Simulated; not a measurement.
# Ga3GeAu4Ca4, revPBE: a self-consistent calculation at fixed positions

Program: an electronic-structure code (development build), plane waves with its own PAW datasets. The cell is a crystal's, with a point defect. It was generated, and needn't be a real material.

## Input

Lengths are in Å, energies in eV and positions fractional. Keys for the starting density, mixing and convergence are left out.

```yaml
crystal:
  lattice:
    - [7.49698, -0.071394, 0.044104]
    - [-0.04453, 4.502065, 0.005375]
    - [0.046835, 0.00915, 7.55026]
  atoms:
    - { symbol: Ga, position: [0.196101, 0.236286, 0.100378] }
    - { symbol: Ge, position: [0.338203, 0.75413, 0.55978] }
    - { symbol: Ga, position: [0.683374, 0.227579, 0.439255] }
    - { symbol: Ga, position: [0.799352, 0.766836, 0.946462] }
    - { symbol: Au, position: [0.304494, 0.259311, 0.371805] }
    - { symbol: Au, position: [0.209125, 0.762633, 0.923079] }
    - { symbol: Au, position: [0.824441, 0.264551, 0.134709] }
    - { symbol: Au, position: [0.718738, 0.750348, 0.616106] }
    - { symbol: Ca, position: [0.983129, 0.259847, 0.714571] }
    - { symbol: Ca, position: [0.513234, 0.78652, 0.160935] }
    - { symbol: Ca, position: [0.53503, 0.272634, 0.768118] }
    - { symbol: Ca, position: [0.986035, 0.747507, 0.332468] }
kpoints:
  mp_grid: { grid: [3, 4, 3], shift: [0.0, 0.5, 0.0] }
magnetization:
  spin_polarized: false
scf:
  occupations: { method: fermi_dirac, width: 0.0129 }
  lower_state_search: "off"
hamiltonian:
  pseudopotentials: { kind: paw }
  xc: revpbe
basis:
  ecutwfc: 420
```

## Result

- Free energy: -75583.6066 eV per cell, -6298.6339 eV per atom (its zero depends on the PAW datasets)
- Energy extrapolated to zero smearing: -75583.6055 eV per cell
- Valence electrons: 169
- k-points at the start of the run: 18
- Spin: not polarised

Electrons near each atom are the smooth valence density's integral over a sphere (radii in Å: Ga 1.40, Ge 1.40, Au 1.40, Ca 1.40). The spheres may overlap, only waves up to 11 Å⁻¹ are summed, and the values aren't ionic charges.

| Atom | Electrons |
|---|---|
| Ga 1 | 12.41 |
| Ge 2 | 12.84 |
| Ga 3 | 12.19 |
| Ga 4 | 12.12 |
| Au 5 | 18.07 |
| Au 6 | 17.88 |
| Au 7 | 17.98 |
| Au 8 | 18.04 |
| Ca 9 | 8.46 |
| Ca 10 | 8.53 |
| Ca 11 | 8.57 |
| Ca 12 | 8.52 |

Long-wave Fourier components of the smooth valence density, as its integral over the cell times exp(-iG·r), in electrons:

| h k l | d, Å | Re | Im |
|---|---|---|---|
| 0 0 1 | 7.550 | -0.83 | -6.59 |
| 1 0 0 | 7.495 | -0.86 | 3.87 |
| 1 0 1 | 5.352 | 13.4 | -7.67 |
| 1 0 -1 | 5.287 | 27.5 | -0.32 |
| 0 1 0 | 4.501 | 2.92 | 0.85 |
| 1 -1 0 | 3.893 | -0.62 | 2.38 |
| 0 1 1 | 3.871 | -27.5 | 2.80 |
| 0 1 -1 | 3.862 | 30.8 | 4.94 |
| 1 1 0 | 3.826 | -1.87 | -2.97 |
| 0 0 2 | 3.775 | 14.6 | -7.70 |
| 2 0 0 | 3.748 | -46.2 | 8.18 |
| 1 -1 1 | 3.466 | -3.68 | 1.55 |
| 1 -1 -1 | 3.454 | -4.51 | 2.53 |
| 1 1 1 | 3.425 | 4.76 | -2.54 |

This state isn't known to be the ground state.
